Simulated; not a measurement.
# Pd2Tl4, PBE: a self-consistent calculation at fixed positions

Program: an electronic-structure code (development build), plane waves with its own PAW datasets. The cell matches entry 1524515 of the Crystallography Open Database, at 0.980 times its volume per atom.

## Input

Lengths are in Å, energies in eV and positions fractional. Keys for the starting density, mixing and convergence are left out.

```yaml
crystal:
  lattice:
    - [-3.333385, 3.333385, 2.854633]
    - [3.333385, -3.333385, 2.854633]
    - [3.333385, 3.333385, -2.854633]
  atoms:
    - { symbol: Pd, position: [0.25, 0.25, 0.0] }
    - { symbol: Pd, position: [0.75, 0.75, 0.0] }
    - { symbol: Tl, position: [0.6656, 0.1656, 0.8312] }
    - { symbol: Tl, position: [0.1656, 0.3344, 0.5] }
    - { symbol: Tl, position: [0.3344, 0.8344, 0.1688] }
    - { symbol: Tl, position: [0.8344, 0.6656, 0.5] }
kpoints:
  mp_grid: { grid: [4, 4, 4], shift: [0.0, 0.0, 0.0] }
magnetization:
  spin_polarized: false
scf:
  occupations: { method: fermi_dirac, width: 0.024 }
  lower_state_search: "off"
hamiltonian:
  pseudopotentials: { kind: paw }
  xc: pbe
basis:
  ecutwfc: 420
```

## Result

- Free energy: -59722.6111 eV per cell, -9953.7685 eV per atom (its zero depends on the PAW datasets)
- Energy extrapolated to zero smearing: -59722.6035 eV per cell
- Valence electrons: 88
- k-points at the start of the run: 13
- Spin: not polarised

Electrons near each atom are the smooth valence density's integral over a sphere (radii in Å: Pd 1.40, Tl 1.40). The spheres may overlap, only waves up to 11 Å⁻¹ are summed, and the values aren't ionic charges.

| Atom | Electrons |
|---|---|
| Pd 1 | 17.34 |
| Pd 2 | 17.34 |
| Tl 3 | 11.35 |
| Tl 4 | 11.35 |
| Tl 5 | 11.35 |
| Tl 6 | 11.35 |

Long-wave Fourier components of the smooth valence density, as its integral over the cell times exp(-iG·r), in electrons:

| h k l | d, Å | Re | Im |
|---|---|---|---|
| 0 0 1 | 4.714 | 19.9 | 0.00 |
| 1 -1 0 | 4.714 | 19.9 | 0.00 |
| 1 -1 1 | 3.333 | 10.3 | 0.00 |
| 1 -1 -1 | 3.333 | 10.3 | 0.00 |
| 1 1 -1 | 2.855 | 3.67 | 0.00 |
| 0 1 1 | 2.643 | 17.9 | 0.00 |
| 0 1 -2 | 2.643 | -17.9 | 0.00 |
| 1 0 1 | 2.643 | -17.9 | 0.00 |
| 1 0 -2 | 2.643 | 17.9 | 0.00 |
| 1 -2 0 | 2.643 | -17.9 | 0.00 |
| 1 -2 1 | 2.643 | 17.9 | 0.00 |
| 2 -1 0 | 2.643 | 17.9 | 0.00 |
| 2 -1 -1 | 2.643 | -17.9 | 0.00 |
| 0 2 -1 | 2.442 | -24.6 | 0.00 |

This state isn't known to be the ground state.
